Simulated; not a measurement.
# N4P2Li2RhCe2In8, PBE: a self-consistent calculation at fixed positions

Program: an electronic-structure code (development build), plane waves with its own PAW datasets. The cell is a stack of two films. It was generated, and needn't be a real material.

## Input

Lengths are in Å, energies in eV and positions fractional. Keys for the starting density, mixing and convergence are left out.

```yaml
crystal:
  lattice:
    - [4.712218, 0.003727, -0.027016]
    - [-0.003727, -4.640887, 0.005645]
    - [-0.097563, -0.020386, 17.074907]
  atoms:
    - { symbol: "N", position: [0.369725, 0.531741, 0.087112] }
    - { symbol: "N", position: [0.455981, 0.052835, 0.174122] }
    - { symbol: "N", position: [0.014511, 0.976427, 0.086007] }
    - { symbol: "N", position: [0.954433, 0.4573, 0.178143] }
    - { symbol: P, position: [0.191588, 0.300376, 0.129235] }
    - { symbol: P, position: [0.170583, 0.704291, 0.030347] }
    - { symbol: Li, position: [0.676158, 0.778262, 0.120931] }
    - { symbol: Li, position: [0.629324, 0.29041, 0.014369] }
    - { symbol: Rh, position: [0.710199, 0.995456, 0.815562] }
    - { symbol: Ce, position: [0.68468, 0.017276, 0.301799] }
    - { symbol: Ce, position: [0.649377, 0.056111, 0.594337] }
    - { symbol: In, position: [0.7399, 0.532269, 0.435849] }
    - { symbol: In, position: [0.238072, 0.969887, 0.440606] }
    - { symbol: In, position: [0.667402, 0.586192, 0.91389] }
    - { symbol: In, position: [0.1221, 0.03796, 0.92416] }
    - { symbol: In, position: [0.666255, 0.495124, 0.725181] }
    - { symbol: In, position: [0.160261, 0.039351, 0.728893] }
    - { symbol: In, position: [0.217835, 0.560579, 0.305333] }
    - { symbol: In, position: [0.178506, 0.544, 0.586124] }
kpoints:
  mp_grid: { grid: [4, 4, 1], shift: [0.0, 0.0, 0.0] }
magnetization:
  spin_polarized: false
scf:
  occupations: { method: fermi_dirac }
  lower_state_search: "off"
hamiltonian:
  pseudopotentials: { kind: paw }
  xc: pbe
basis:
  ecutwfc: 420
```

## Result

- Free energy: -67794.2161 eV per cell, -3568.1166 eV per atom (its zero depends on the PAW datasets)
- Energy extrapolated to zero smearing: -67793.9327 eV per cell
- Valence electrons: 181
- k-points at the start of the run: 10
- Spin: not polarised

Electrons near each atom are the smooth valence density's integral over a sphere (radii in Å: N 1.02, P 1.39, Li 1.40, Rh 1.40, Ce 1.40, In 1.40). The spheres may overlap, only waves up to 11 Å⁻¹ are summed, and the values aren't ionic charges.

| Atom | Electrons |
|---|---|
| N 1 | 5.52 |
| N 2 | 4.72 |
| N 3 | 4.94 |
| N 4 | 4.94 |
| P 5 | 7.19 |
| P 6 | 6.13 |
| Li 7 | 3.80 |
| Li 8 | 3.06 |
| Rh 9 | 16.28 |
| Ce 10 | 9.33 |
| Ce 11 | 9.35 |
| In 12 | 11.46 |
| In 13 | 11.47 |
| In 14 | 11.56 |
| In 15 | 11.55 |
| In 16 | 11.51 |
| In 17 | 11.49 |
| In 18 | 11.45 |
| In 19 | 11.47 |

Long-wave Fourier components of the smooth valence density, as its integral over the cell times exp(-iG·r), in electrons:

| h k l | d, Å | Re | Im |
|---|---|---|---|
| 0 0 1 | 17.074 | -0.86 | 12.7 |
| 0 0 2 | 8.537 | -6.84 | 10.3 |
| 0 0 3 | 5.691 | -1.96 | -7.30 |
| 1 0 0 | 4.712 | -0.79 | 4.62 |
| 0 1 0 | 4.641 | 8.62 | 6.43 |
| 1 0 -1 | 4.556 | 19.7 | 8.07 |
| 1 0 1 | 4.529 | -15.5 | 3.64 |
| 0 1 1 | 4.481 | 11.6 | 12.6 |
| 0 1 -1 | 4.476 | 4.94 | -15.3 |
| 0 0 4 | 4.269 | -8.28 | 2.73 |
| 1 0 -2 | 4.145 | 20.8 | -8.77 |
| 1 0 2 | 4.106 | -10.6 | -13.3 |
| 0 1 2 | 4.082 | -16.7 | 18.3 |
| 0 1 -2 | 4.073 | -0.23 | -4.64 |

This state isn't known to be the ground state.
